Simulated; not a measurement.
# Zn3Au, PBE: a self-consistent calculation at fixed positions

Program: an electronic-structure code (development build), plane waves with its own PAW datasets. The cell is a known structure type with other elements put in, then strained and with its atoms displaced. It was generated, and needn't be a real material.

## Input

Lengths are in Å, energies in eV and positions fractional. Keys for the starting density, mixing and convergence are left out.

```yaml
crystal:
  lattice:
    - [-0.004881, 3.175457, 3.190918]
    - [3.186157, -0.005163, 3.1912]
    - [3.178492, 3.168073, 0.002503]
  atoms:
    - { symbol: Zn, position: [0.248672, 0.235129, 0.246186] }
    - { symbol: Zn, position: [0.738721, 0.771683, 0.760718] }
    - { symbol: Au, position: [0.987971, 0.992163, 0.040264] }
    - { symbol: Zn, position: [0.510085, 0.492187, 0.522633] }
kpoints:
  mp_grid: { grid: [5, 5, 5], shift: [0.5, 0.0, 0.0] }
magnetization:
  spin_polarized: false
scf:
  occupations: { method: fermi_dirac }
  lower_state_search: "off"
hamiltonian:
  pseudopotentials: { kind: paw }
  xc: pbe
basis:
  ecutwfc: 420
```

## Result

- Free energy: -23106.6857 eV per cell, -5776.6714 eV per atom (its zero depends on the PAW datasets)
- Energy extrapolated to zero smearing: -23106.6671 eV per cell
- Valence electrons: 55
- k-points at the start of the run: 63
- Spin: not polarised

Electrons near each atom are the smooth valence density's integral over a sphere (radii in Å: Zn 1.40, Au 1.40). The spheres may overlap, only waves up to 11 Å⁻¹ are summed, and the values aren't ionic charges.

| Atom | Electrons |
|---|---|
| Zn 1 | 11.27 |
| Zn 2 | 11.25 |
| Au 3 | 17.91 |
| Zn 4 | 11.18 |

Long-wave Fourier components of the smooth valence density, as its integral over the cell times exp(-iG·r), in electrons:

| h k l | d, Å | Re | Im |
|---|---|---|---|
| 0 1 0 | 3.680 | 6.47 | 0.17 |
| 1 0 0 | 3.680 | 3.74 | 1.60 |
| 1 1 1 | 3.672 | 1.94 | -0.29 |
| 0 0 1 | 3.669 | 4.84 | -2.11 |
| 1 1 0 | 3.190 | 3.60 | 1.10 |
| 0 1 1 | 3.185 | 3.57 | -2.58 |
| 1 0 1 | 3.174 | 3.23 | -4.28 |
| 1 2 1 | 2.255 | 28.9 | -1.75 |
| 1 0 -1 | 2.253 | 28.8 | 4.12 |
| 1 -1 0 | 2.253 | 29.1 | 0.28 |
| 2 1 1 | 2.251 | 29.1 | -1.46 |
| 0 1 -1 | 2.249 | 28.8 | 3.83 |
| 1 1 2 | 2.244 | 28.1 | -5.50 |
| 1 2 0 | 1.923 | -2.15 | 0.93 |

This state isn't known to be the ground state.
